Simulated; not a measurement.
# YRbS2, r2SCAN: a self-consistent calculation at fixed positions

Program: an electronic-structure code (development build), plane waves with its own PAW datasets. The cell is strained, with displaced atoms. It was generated, and needn't be a real material.

## Input

Lengths are in Å, energies in eV and positions fractional. Keys for the starting density, mixing and convergence are left out.

```yaml
crystal:
  lattice:
    - [4.160966, -0.003803, -0.073756]
    - [-2.083777, 3.546006, 0.011194]
    - [-2.22034, 1.127474, 7.532231]
  atoms:
    - { symbol: "Y", position: [0.488902, 0.522035, 0.466536] }
    - { symbol: Rb, position: [0.070529, 0.998731, 0.016138] }
    - { symbol: S, position: [0.163213, 0.742892, 0.667838] }
    - { symbol: S, position: [0.831809, 0.264414, 0.305076] }
kpoints:
  mp_grid: { grid: [5, 5, 3], shift: [0.0, 0.5, 0.0] }
magnetization:
  spin_polarized: false
scf:
  occupations: { method: fermi_dirac }
  lower_state_search: "off"
hamiltonian:
  pseudopotentials: { kind: paw }
  xc: r2scan
basis:
  ecutwfc: 500
```

## Result

- Free energy: -8957.1492 eV per cell, -2239.2873 eV per atom (its zero depends on the PAW datasets)
- Energy extrapolated to zero smearing: -8957.1492 eV per cell
- Valence electrons: 32
- k-points at the start of the run: 38
- Spin: not polarised

Electrons near each atom are the smooth valence density's integral over a sphere (radii in Å: Y 1.40, Rb 1.40, S 1.32). The spheres may overlap, only waves up to 11 Å⁻¹ are summed, and the values aren't ionic charges.

| Atom | Electrons |
|---|---|
| Y 1 | 8.87 |
| Rb 2 | 7.49 |
| S 3 | 5.37 |
| S 4 | 5.53 |

Long-wave Fourier components of the smooth valence density, as the integral over the cell of the density times exp(-iG·r), in electrons:

| h k l | d, Å | Re | Im |
|---|---|---|---|
| 0 0 1 | 7.500 | -6.08 | -3.04 |
| 0 0 2 | 3.750 | 6.27 | 0.75 |
| 1 -1 -1 | 3.559 | -1.64 | -1.74 |
| 1 0 0 | 3.518 | 2.00 | -2.49 |
| 0 1 0 | 3.509 | -1.50 | 0.86 |
| 1 0 -1 | 3.453 | 3.87 | -2.00 |
| 1 -1 0 | 3.397 | 4.26 | -1.10 |
| 0 1 1 | 3.366 | 4.93 | -0.39 |
| 1 -1 -2 | 3.060 | 14.6 | -2.88 |
| 0 1 -1 | 3.018 | 14.3 | -1.91 |
| 1 0 1 | 2.971 | 11.5 | -0.45 |
| 1 0 -2 | 2.857 | 0.72 | 0.50 |
| 1 -1 1 | 2.775 | 2.40 | -3.44 |
| 0 1 2 | 2.764 | 2.71 | -1.47 |

This state isn't known to be the ground state.
